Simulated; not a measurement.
# F6CdTi, PBE: a self-consistent calculation at fixed positions

Program: an electronic-structure code (development build), plane waves with its own PAW datasets. The cell is strained, with displaced atoms. It was generated, and needn't be a real material.

## Input

Lengths are in Å, energies in eV and positions fractional. Keys for the starting density, mixing and convergence are left out.

```yaml
crystal:
  lattice:
    - [5.116241, -0.008365, 0.031513]
    - [-2.565364, 4.510874, 0.011297]
    - [-2.532726, 1.53398, 4.638947]
  atoms:
    - { symbol: F, position: [0.428323, 0.927892, 0.239856] }
    - { symbol: F, position: [0.092985, 0.264997, 0.195463] }
    - { symbol: F, position: [0.724729, 0.570025, 0.18417] }
    - { symbol: F, position: [0.662041, 0.039316, 0.842742] }
    - { symbol: F, position: [0.983446, 0.773047, 0.809043] }
    - { symbol: F, position: [0.261618, 0.386449, 0.838773] }
    - { symbol: Cd, position: [0.973658, 0.922125, 0.021791] }
    - { symbol: Ti, position: [0.476012, 0.520365, 0.495623] }
kpoints:
  mp_grid: { grid: [4, 4, 4], shift: [0.0, 0.0, 0.0] }
magnetization:
  spin_polarized: false
scf:
  occupations: { method: fermi_dirac }
  lower_state_search: "off"
hamiltonian:
  pseudopotentials: { kind: paw }
  xc: pbe
basis:
  ecutwfc: 420
```

## Result

- Free energy: -15597.5345 eV per cell, -1949.6918 eV per atom (its zero depends on the PAW datasets)
- Energy extrapolated to zero smearing: -15597.4768 eV per cell
- Valence electrons: 74
- k-points at the start of the run: 36
- Spin: not polarised

Electrons near each atom are the smooth valence density's integral over a sphere (radii in Å: F 0.96, Cd 1.40, Ti 1.40). The spheres may overlap, only waves up to 11 Å⁻¹ are summed, and the values aren't ionic charges.

| Atom | Electrons |
|---|---|
| F 1 | 6.67 |
| F 2 | 6.65 |
| F 3 | 6.85 |
| F 4 | 6.90 |
| F 5 | 6.87 |
| F 6 | 6.63 |
| Cd 7 | 21.28 |
| Ti 8 | 10.32 |

Long-wave Fourier components of the smooth valence density, as the integral over the cell of the density times exp(-iG·r), in electrons:

| h k l | d, Å | Re | Im |
|---|---|---|---|
| 0 0 1 | 4.645 | 21.6 | -3.97 |
| 0 1 0 | 4.273 | 7.08 | 8.32 |
| 1 0 0 | 4.253 | 8.25 | 1.06 |
| 1 -1 -1 | 4.238 | 10.9 | -4.41 |
| 0 1 1 | 3.805 | 19.7 | 4.90 |
| 1 -1 0 | 3.762 | 23.7 | 0.45 |
| 1 0 -1 | 3.718 | 23.5 | 2.37 |
| 1 0 1 | 2.764 | 20.1 | 6.00 |
| 0 1 -1 | 2.740 | 17.4 | 3.28 |
| 1 -1 -2 | 2.738 | 22.6 | 3.17 |
| 1 -2 -1 | 2.594 | -1.30 | -3.45 |
| 1 1 0 | 2.587 | 4.06 | 8.64 |
| 2 -1 -1 | 2.558 | 3.57 | 6.55 |
| 0 1 2 | 2.383 | 2.94 | 5.78 |

This state isn't known to be the ground state.
